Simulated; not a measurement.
# DySbNi, PBE: a self-consistent calculation at fixed positions

Program: an electronic-structure code (development build), plane waves with its own PAW datasets. The cell is a known structure type with other elements put in, then strained and with its atoms displaced. It was generated, and needn't be a real material.

## Input

Lengths are in Å, energies in eV and positions fractional. Keys for the starting density, mixing and convergence are left out.

```yaml
crystal:
  lattice:
    - [-0.08982, 3.146471, 3.109517]
    - [3.128511, -0.035736, 3.055433]
    - [3.130886, 3.094762, -0.038112]
  atoms:
    - { symbol: Dy, position: [0.516858, 0.469875, 0.55579] }
    - { symbol: Sb, position: [0.97854, 0.016561, 0.003363] }
    - { symbol: Ni, position: [0.214513, 0.233335, 0.292181] }
kpoints:
  mp_grid: { grid: [5, 5, 5], shift: [0.0, 0.5, 0.5] }
magnetization:
  spin_polarized: false
scf:
  occupations: { method: fermi_dirac }
  lower_state_search: "off"
hamiltonian:
  pseudopotentials: { kind: paw }
  xc: pbe
basis:
  ecutwfc: 420
```

## Result

- Free energy: -22927.9388 eV per cell, -7642.6463 eV per atom (its zero depends on the PAW datasets)
- Energy extrapolated to zero smearing: -22927.5453 eV per cell
- Valence electrons: 53
- k-points at the start of the run: 63
- Spin: not polarised

Electrons near each atom are the smooth valence density's integral over a sphere (radii in Å: Dy 1.40, Sb 1.40, Ni 1.38). The spheres may overlap, only waves up to 11 Å⁻¹ are summed, and the values aren't ionic charges.

| Atom | Electrons |
|---|---|
| Dy 1 | 18.09 |
| Sb 2 | 13.32 |
| Ni 3 | 17.83 |

Long-wave Fourier components of the smooth valence density, as its integral over the cell times exp(-iG·r), in electrons:

| h k l | d, Å | Re | Im |
|---|---|---|---|
| 1 0 0 | 3.698 | -0.75 | -11.6 |
| 0 0 1 | 3.619 | -7.04 | -9.58 |
| 0 1 0 | 3.614 | -2.29 | -18.5 |
| 1 1 1 | 3.561 | -4.46 | 18.5 |
| 0 1 1 | 3.173 | 8.41 | -1.04 |
| 1 0 1 | 3.138 | 6.94 | -4.12 |
| 1 1 0 | 3.100 | 8.92 | -3.10 |
| 1 -1 0 | 2.262 | 27.4 | 0.06 |
| 1 0 -1 | 2.251 | 26.3 | 8.81 |
| 2 1 1 | 2.210 | 26.3 | 0.60 |
| 1 1 2 | 2.201 | 25.4 | -7.94 |
| 0 1 -1 | 2.200 | 25.3 | 8.50 |
| 1 2 1 | 2.186 | 27.1 | 0.52 |
| 1 -1 -1 | 1.939 | -6.68 | 10.4 |

This state isn't known to be the ground state.
